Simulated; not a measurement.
# Si2O6Na4, PBE: a self-consistent calculation at fixed positions

Program: an electronic-structure code (development build), plane waves with its own PAW datasets. The cell is strained, with displaced atoms. It was generated, and needn't be a real material.

## Input

Lengths are in Å, energies in eV and positions fractional. Keys for the starting density, mixing and convergence are left out.

```yaml
crystal:
  lattice:
    - [-0.182825, 6.016626, 0.248461]
    - [5.377451, -3.166691, 0.000175]
    - [-0.114744, -0.198521, -4.965333]
  atoms:
    - { symbol: Si, position: [0.159932, 0.000804, 0.445219] }
    - { symbol: Si, position: [0.835072, 0.003918, 0.929205] }
    - { symbol: O, position: [0.418862, 0.253451, 0.501269] }
    - { symbol: O, position: [0.575793, 0.729812, 0.998209] }
    - { symbol: O, position: [0.16266, 0.746389, 0.512668] }
    - { symbol: O, position: [0.841644, 0.264655, 0.994829] }
    - { symbol: Na, position: [0.513863, 0.340319, 0.006924] }
    - { symbol: Na, position: [0.486222, 0.670705, 0.497179] }
    - { symbol: Na, position: [0.163404, 0.656408, 0.003054] }
    - { symbol: Na, position: [0.81738, 0.328026, 0.49112] }
    - { symbol: O, position: [0.076528, 0.996576, 0.105357] }
    - { symbol: O, position: [0.916868, 0.992595, 0.597039] }
kpoints:
  mp_grid: { grid: [4, 4, 4], shift: [0.5, 0.0, 0.5] }
magnetization:
  spin_polarized: false
scf:
  occupations: { method: fermi_dirac, width: 0.0495 }
hamiltonian:
  pseudopotentials: { kind: paw }
  xc: pbe
basis:
  ecutwfc: 420
```

## Result

- Free energy: -10634.3559 eV per cell, -886.1963 eV per atom (its zero depends on the PAW datasets)
- Energy extrapolated to zero smearing: -10634.3559 eV per cell
- Valence electrons: 80
- k-points at the start of the run: 32
- Spin: not polarised

Electrons near each atom are the smooth valence density's integral over a sphere (radii in Å: Si 1.40, O 0.95, Na 1.40). The spheres may overlap, only waves up to 11 Å⁻¹ are summed, and the values aren't ionic charges.

| Atom | Electrons |
|---|---|
| Si 1 | 7.27 |
| Si 2 | 6.49 |
| O 3 | 5.90 |
| O 4 | 5.78 |
| O 5 | 5.80 |
| O 6 | 5.79 |
| Na 7 | 8.41 |
| Na 8 | 8.44 |
| Na 9 | 8.45 |
| Na 10 | 8.43 |
| O 11 | 5.93 |
| O 12 | 5.89 |

Long-wave Fourier components of the smooth valence density, as the integral over the cell of the density times exp(-iG·r), in electrons:

| h k l | d, Å | Re | Im |
|---|---|---|---|
| 1 -1 0 | 5.358 | -0.45 | -0.46 |
| 0 1 0 | 5.274 | -1.64 | 0.21 |
| 1 0 0 | 5.075 | -0.17 | 0.40 |
| 0 0 1 | 4.948 | -0.25 | -0.33 |
| 1 -1 -1 | 3.727 | 4.20 | 0.30 |
| 1 0 -1 | 3.724 | 4.11 | 0.35 |
| 0 1 -1 | 3.703 | -1.42 | -0.51 |
| 1 -1 1 | 3.550 | -3.38 | -0.41 |
| 0 1 1 | 3.521 | -2.80 | 0.17 |
| 1 0 1 | 3.386 | -2.42 | 0.24 |
| 1 -2 0 | 3.120 | 28.0 | -1.00 |
| 2 -1 0 | 2.997 | -22.3 | -0.45 |
| 1 1 0 | 2.952 | 27.0 | 0.30 |
| 2 -2 0 | 2.679 | 9.75 | -0.01 |

This state isn't known to be the ground state.
